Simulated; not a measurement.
# Cd2Ge2Li4Se8, a composed functional: a self-consistent calculation at fixed positions

Program: an electronic-structure code (development build), plane waves with its own PAW datasets. The cell is a known structure type with other elements put in, at an estimated volume. It was generated, and needn't be a real material.

## Input

Lengths are in Å, energies in eV and positions fractional. Keys for the starting density, mixing and convergence are left out.

```yaml
crystal:
  lattice:
    - [8.107051, 0.0, 0.0]
    - [0.0, 7.177046, 0.0]
    - [0.0, 0.0, 6.673067]
  atoms:
    - { symbol: Cd, position: [0.0, 0.85255, 0.37172] }
    - { symbol: Cd, position: [0.5, 0.14745, 0.87172] }
    - { symbol: Ge, position: [0.5, 0.82613, 0.37507] }
    - { symbol: Ge, position: [0.0, 0.17387, 0.87507] }
    - { symbol: Li, position: [0.7546, 0.6689, 0.877] }
    - { symbol: Li, position: [0.7454, 0.3311, 0.377] }
    - { symbol: Li, position: [0.2454, 0.6689, 0.877] }
    - { symbol: Li, position: [0.2546, 0.3311, 0.377] }
    - { symbol: Se, position: [0.0, 0.86589, 0.77174] }
    - { symbol: Se, position: [0.5, 0.13411, 0.27174] }
    - { symbol: Se, position: [0.72929, 0.66872, 0.25376] }
    - { symbol: Se, position: [0.77071, 0.33128, 0.75376] }
    - { symbol: Se, position: [0.27071, 0.66872, 0.25376] }
    - { symbol: Se, position: [0.22929, 0.33128, 0.75376] }
    - { symbol: Se, position: [0.5, 0.80719, 0.72108] }
    - { symbol: Se, position: [0.0, 0.19281, 0.22108] }
kpoints:
  mp_grid: { grid: [3, 3, 3], shift: [0.5, 0.0, 0.0] }
magnetization:
  spin_polarized: false
scf:
  occupations: { method: fermi_dirac }
  lower_state_search: "off"
hamiltonian:
  pseudopotentials: { kind: paw }
  xc: { exchange: rpbe, correlation: pbe }
basis:
  ecutwfc: 420
```

## Result

- Free energy: -69761.5784 eV per cell, -4360.0987 eV per atom (its zero depends on the PAW datasets)
- Energy extrapolated to zero smearing: -69761.5784 eV per cell
- Valence electrons: 208
- k-points at the start of the run: 8
- Spin: not polarised

Electrons near each atom are the smooth valence density's integral over a sphere (radii in Å: Cd 1.40, Ge 1.40, Li 1.40, Se 1.40). The spheres may overlap, only waves up to 11 Å⁻¹ are summed, and the values aren't ionic charges.

| Atom | Electrons |
|---|---|
| Cd 1 | 18.70 |
| Cd 2 | 18.70 |
| Ge 3 | 13.26 |
| Ge 4 | 13.26 |
| Li 5 | 2.80 |
| Li 6 | 2.80 |
| Li 7 | 2.80 |
| Li 8 | 2.80 |
| Se 9 | 15.16 |
| Se 10 | 15.16 |
| Se 11 | 15.14 |
| Se 12 | 15.14 |
| Se 13 | 15.14 |
| Se 14 | 15.14 |
| Se 15 | 15.17 |
| Se 16 | 15.17 |

Long-wave Fourier components of the smooth valence density, as its integral over the cell times exp(-iG·r), in electrons:

| h k l | d, Å | Re | Im |
|---|---|---|---|
| 0 1 0 | 7.177 | 30.0 | 0.00 |
| 1 1 0 | 5.374 | 0.00 | -5.19 |
| 1 -1 0 | 5.374 | 0.00 | 5.19 |
| 1 0 1 | 5.152 | 2.32 | -0.25 |
| 1 0 -1 | 5.152 | 2.32 | 0.25 |
| 0 1 1 | 4.887 | 30.7 | -30.6 |
| 0 1 -1 | 4.887 | -30.7 | -30.6 |
| 1 1 1 | 4.185 | -2.14 | -1.86 |
| 1 1 -1 | 4.185 | -2.14 | 1.86 |
| 1 -1 1 | 4.185 | -2.14 | -1.86 |
| 1 -1 -1 | 4.185 | -2.14 | 1.86 |
| 2 0 0 | 4.053 | 46.2 | 0.00 |
| 0 2 0 | 3.588 | -71.0 | 0.00 |
| 2 1 0 | 3.530 | 78.4 | 0.00 |

This state isn't known to be the ground state.
